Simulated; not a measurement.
# Li2S2In2, r2SCAN: a self-consistent calculation at fixed positions

Program: an electronic-structure code (development build), plane waves with its own PAW datasets. The cell is a known structure type with other elements put in, at an estimated volume. It was generated, and needn't be a real material.

## Input

Lengths are in Å, energies in eV and positions fractional. Keys for the starting density, mixing and convergence are left out.

```yaml
crystal:
  lattice:
    - [4.054399, 0.0, 0.0]
    - [0.0, 4.054399, 0.0]
    - [0.0, 0.0, 6.648884]
  atoms:
    - { symbol: Li, position: [0.0, 0.0, 0.0] }
    - { symbol: Li, position: [0.5, 0.5, 0.0] }
    - { symbol: S, position: [0.0, 0.5, 0.1798] }
    - { symbol: S, position: [0.5, 0.0, 0.8202] }
    - { symbol: In, position: [0.0, 0.5, 0.6576] }
    - { symbol: In, position: [0.5, 0.0, 0.3424] }
kpoints:
  mp_grid: { grid: [5, 5, 3], shift: [0.0, 0.0, 0.0] }
magnetization:
  spin_polarized: false
scf:
  occupations: { method: gaussian, width: 0.132 }
  lower_state_search: "off"
hamiltonian:
  pseudopotentials: { kind: paw }
  xc: r2scan
basis:
  ecutwfc: 500
```

## Result

- Free energy: -13449.8496 eV per cell, -2241.6416 eV per atom (its zero depends on the PAW datasets)
- Energy extrapolated to zero smearing: -13449.8496 eV per cell
- Valence electrons: 44
- k-points at the start of the run: 12
- Spin: not polarised

Electrons near each atom are the smooth valence density's integral over a sphere (radii in Å: Li 1.40, S 1.32, In 1.40). The spheres may overlap, only waves up to 11 Å⁻¹ are summed, and the values aren't ionic charges.

| Atom | Electrons |
|---|---|
| Li 1 | 3.25 |
| Li 2 | 3.25 |
| S 3 | 5.39 |
| S 4 | 5.39 |
| In 5 | 11.33 |
| In 6 | 11.33 |

Long-wave Fourier components of the smooth valence density, as its integral over the cell times exp(-iG·r), in electrons:

| h k l | d, Å | Re | Im |
|---|---|---|---|
| 0 0 1 | 6.649 | -2.80 | 0.00 |
| 0 1 1 | 3.462 | 0.00 | -8.07 |
| 0 1 -1 | 3.462 | 0.00 | 8.07 |
| 1 0 1 | 3.462 | 0.00 | 8.07 |
| 1 0 -1 | 3.462 | 0.00 | -8.07 |
| 0 0 2 | 3.324 | -6.48 | 0.00 |
| 1 1 0 | 2.867 | -15.9 | 0.00 |
| 1 -1 0 | 2.867 | -15.9 | 0.00 |
| 1 1 1 | 2.633 | 9.10 | 0.00 |
| 1 1 -1 | 2.633 | 9.10 | 0.00 |
| 1 -1 1 | 2.633 | 9.10 | 0.00 |
| 1 -1 -1 | 2.633 | 9.10 | 0.00 |
| 0 1 2 | 2.571 | 0.00 | 15.0 |
| 0 1 -2 | 2.571 | 0.00 | -15.0 |

This state isn't known to be the ground state.
